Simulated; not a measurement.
# Cm2Si4, PBE: a self-consistent calculation at fixed positions

Program: an electronic-structure code (development build), plane waves with its own PAW datasets. The cell is strained, with displaced atoms. It was generated, and needn't be a real material.

## Input

Lengths are in Å, energies in eV and positions fractional. Keys for the starting density, mixing and convergence are left out.

```yaml
crystal:
  lattice:
    - [-0.010094, 4.010001, -0.035459]
    - [4.049127, -0.010094, -0.014154]
    - [2.044017, 2.061333, -6.884098]
  atoms:
    - { symbol: Cm, position: [0.024922, 0.999509, 0.007985] }
    - { symbol: Cm, position: [0.752599, 0.251935, 0.517916] }
    - { symbol: Si, position: [0.421918, 0.45137, 0.152063] }
    - { symbol: Si, position: [0.170511, 0.6687, 0.669658] }
    - { symbol: Si, position: [0.306248, 0.856432, 0.357626] }
    - { symbol: Si, position: [0.58787, 0.58525, 0.8284] }
kpoints:
  mp_grid: { grid: [5, 5, 3], shift: [0.5, 0.5, 0.0] }
magnetization:
  spin_polarized: false
scf:
  occupations: { method: fermi_dirac }
  lower_state_search: "off"
hamiltonian:
  pseudopotentials: { kind: paw }
  xc: pbe
basis:
  ecutwfc: 420
```

## Result

- Free energy: -34926.8073 eV per cell, -5821.1345 eV per atom (its zero depends on the PAW datasets)
- Energy extrapolated to zero smearing: -34926.2432 eV per cell
- Valence electrons: 52
- k-points at the start of the run: 38
- Spin: not polarised

Electrons near each atom are the smooth valence density's integral over a sphere (radii in Å: Cm 1.40, Si 1.40). The spheres may overlap, only waves up to 11 Å⁻¹ are summed, and the values aren't ionic charges.

| Atom | Electrons |
|---|---|
| Cm 1 | 15.54 |
| Cm 2 | 15.56 |
| Si 3 | 3.60 |
| Si 4 | 3.88 |
| Si 5 | 3.66 |
| Si 6 | 3.83 |

Long-wave Fourier components of the smooth valence density, as its integral over the cell times exp(-iG·r), in electrons:

| h k l | d, Å | Re | Im |
|---|---|---|---|
| 0 0 1 | 6.858 | -0.11 | 1.50 |
| 0 1 1 | 3.891 | 9.82 | 8.10 |
| 0 1 0 | 3.876 | 8.71 | -8.45 |
| 1 0 1 | 3.867 | 6.94 | -11.3 |
| 1 0 0 | 3.830 | 9.03 | 6.79 |
| 0 0 2 | 3.429 | 19.1 | -3.53 |
| 0 1 2 | 3.042 | 7.57 | -9.87 |
| 1 0 2 | 3.042 | 11.5 | 6.78 |
| 0 1 -1 | 3.021 | 8.30 | 10.1 |
| 1 0 -1 | 2.988 | 10.2 | -10.1 |
| 1 -1 0 | 2.856 | -0.10 | -1.55 |
| 1 1 1 | 2.842 | -0.11 | -0.55 |
| 1 -1 1 | 2.644 | 17.7 | -2.53 |
| 1 1 2 | 2.642 | 17.4 | -4.31 |

This state isn't known to be the ground state.
